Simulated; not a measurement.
# BiKO6Li6, PBE: a self-consistent calculation at fixed positions

Program: an electronic-structure code (development build), plane waves with its own PAW datasets. The cell is strained, with displaced atoms. It was generated, and needn't be a real material.

## Input

Lengths are in Å, energies in eV and positions fractional. Keys for the starting density, mixing and convergence are left out.

```yaml
crystal:
  lattice:
    - [4.273165, 2.455468, 2.512033]
    - [-4.266274, 2.443339, 2.512227]
    - [-0.007059, -4.965069, 2.578342]
  atoms:
    - { symbol: Bi, position: [0.015169, 0.996552, 0.042071] }
    - { symbol: K, position: [0.486793, 0.497418, 0.483407] }
    - { symbol: O, position: [0.28298, 0.93607, 0.297666] }
    - { symbol: O, position: [0.292843, 0.276489, 0.89126] }
    - { symbol: O, position: [0.916489, 0.282447, 0.265987] }
    - { symbol: O, position: [0.716877, 0.076415, 0.723597] }
    - { symbol: O, position: [0.096331, 0.72542, 0.736732] }
    - { symbol: O, position: [0.713883, 0.752638, 0.091023] }
    - { symbol: Li, position: [0.654604, 0.349266, 0.998126] }
    - { symbol: Li, position: [0.976553, 0.65357, 0.347519] }
    - { symbol: Li, position: [0.350157, 0.987475, 0.623173] }
    - { symbol: Li, position: [0.343546, 0.637646, 0.002426] }
    - { symbol: Li, position: [0.000355, 0.337942, 0.666453] }
    - { symbol: Li, position: [0.645812, 0.025785, 0.360339] }
kpoints:
  mp_grid: { grid: [4, 4, 4], shift: [0.0, 0.0, 0.0] }
magnetization:
  spin_polarized: false
scf:
  occupations: { method: fermi_dirac }
  lower_state_search: "off"
hamiltonian:
  pseudopotentials: { kind: paw }
  xc: pbe
basis:
  ecutwfc: 420
```

## Result

- Free energy: -18574.5133 eV per cell, -1326.7510 eV per atom (its zero depends on the PAW datasets)
- Energy extrapolated to zero smearing: -18574.5130 eV per cell
- Valence electrons: 78
- k-points at the start of the run: 36
- Spin: not polarised

Electrons near each atom are the smooth valence density's integral over a sphere (radii in Å: Bi 1.40, K 1.40, O 0.95, Li 1.40). The spheres may overlap, only waves up to 11 Å⁻¹ are summed, and the values aren't ionic charges.

| Atom | Electrons |
|---|---|
| Bi 1 | 13.14 |
| K 2 | 7.85 |
| O 3 | 5.75 |
| O 4 | 5.62 |
| O 5 | 5.69 |
| O 6 | 5.61 |
| O 7 | 5.61 |
| O 8 | 5.70 |
| Li 9 | 3.46 |
| Li 10 | 3.32 |
| Li 11 | 4.00 |
| Li 12 | 3.53 |
| Li 13 | 3.39 |
| Li 14 | 3.61 |

Long-wave Fourier components of the smooth valence density, as the integral over the cell of the density times exp(-iG·r), in electrons:

| h k l | d, Å | Re | Im |
|---|---|---|---|
| 0 0 1 | 5.355 | 8.66 | -2.93 |
| 1 0 0 | 5.282 | 8.09 | -1.70 |
| 0 1 0 | 5.276 | 11.1 | -0.59 |
| 1 0 -1 | 4.283 | 6.61 | 2.82 |
| 0 1 -1 | 4.272 | 6.22 | 2.90 |
| 1 -1 0 | 4.270 | 6.88 | -0.33 |
| 0 1 1 | 3.394 | 10.2 | -1.70 |
| 1 0 1 | 3.392 | 12.6 | -1.36 |
| 1 1 0 | 3.358 | 10.3 | 0.66 |
| 1 -1 -1 | 3.342 | 14.6 | 2.98 |
| 1 -1 1 | 3.335 | 13.7 | -2.65 |
| 1 1 -1 | 3.309 | 16.1 | 2.43 |
| 0 0 2 | 2.677 | -0.99 | -1.02 |
| 1 0 -2 | 2.645 | -14.9 | 3.87 |

This state isn't known to be the ground state.
